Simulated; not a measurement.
# PdS2Ag2, a composed functional: a self-consistent calculation at fixed positions

Program: an electronic-structure code (development build), plane waves with its own PAW datasets. The cell is a known structure type with other elements put in, at an estimated volume. It was generated, and needn't be a real material.

## Input

Lengths are in Å, energies in eV and positions fractional. Keys for the starting density, mixing and convergence are left out.

```yaml
crystal:
  lattice:
    - [0.0, 3.39126, 0.0]
    - [5.135572, 0.0, 0.0]
    - [2.567786, 1.69563, -5.579327]
  atoms:
    - { symbol: Pd, position: [0.0, 0.0, 0.0] }
    - { symbol: S, position: [0.3627, 0.8627, 0.2746] }
    - { symbol: S, position: [0.6373, 0.1373, 0.7254] }
    - { symbol: Ag, position: [0.35758, 0.35758, 0.28484] }
    - { symbol: Ag, position: [0.64242, 0.64242, 0.71516] }
kpoints:
  mp_grid: { grid: [4, 3, 2], shift: [0, 0, 0] }
magnetization:
  spin_polarized: false
scf:
  occupations: { method: fermi_dirac }
hamiltonian:
  pseudopotentials: { kind: paw }
  xc: { exchange: pbe, correlation: pbe, exx: { coeff: 0.258 } }
basis:
  ecutwfc: 420
```

## Result

The hybrid ran on the mesh above. Its free energy and density were then corrected to a 6×4×3 mesh, by adding the change that a PBE run showed between the two meshes.

- Free energy: -23967.8982 eV per cell, -4793.5796 eV per atom (its zero depends on the PAW datasets)
- Valence electrons: 68
- k-points at the start of the run: 14
- Spin: not polarised

Electrons near each atom are the smooth valence density's integral over a sphere (radii in Å: Pd 1.40, S 1.32, Ag 1.40). The spheres may overlap, only waves up to 11 Å⁻¹ are summed, and the values aren't ionic charges.

| Atom | Electrons |
|---|---|
| Pd 1 | 17.69 |
| S 2 | 5.53 |
| S 3 | 5.53 |
| Ag 4 | 17.93 |
| Ag 5 | 17.93 |

Long-wave Fourier components of the smooth valence density, as its integral over the cell times exp(-iG·r), in electrons:

| h k l | d, Å | Re | Im |
|---|---|---|---|
| 0 0 1 | 5.579 | 6.97 | 0.00 |
| 0 1 0 | 4.665 | 0.61 | 0.00 |
| 0 1 1 | 4.665 | 0.60 | 0.00 |
| 1 0 0 | 3.245 | -8.20 | 0.00 |
| 1 0 1 | 3.245 | -8.21 | 0.00 |
| 0 1 2 | 3.012 | 30.0 | 0.00 |
| 0 1 -1 | 3.012 | 30.0 | 0.00 |
| 1 1 1 | 2.830 | 30.7 | 0.00 |
| 1 -1 0 | 2.830 | 30.7 | 0.00 |
| 0 0 2 | 2.790 | -15.1 | 0.00 |
| 0 2 1 | 2.568 | 36.0 | 0.00 |
| 1 1 0 | 2.524 | 5.78 | 0.00 |
| 1 1 2 | 2.524 | 5.78 | 0.00 |
| 1 -1 1 | 2.524 | 5.78 | 0.00 |

This state isn't known to be the ground state.
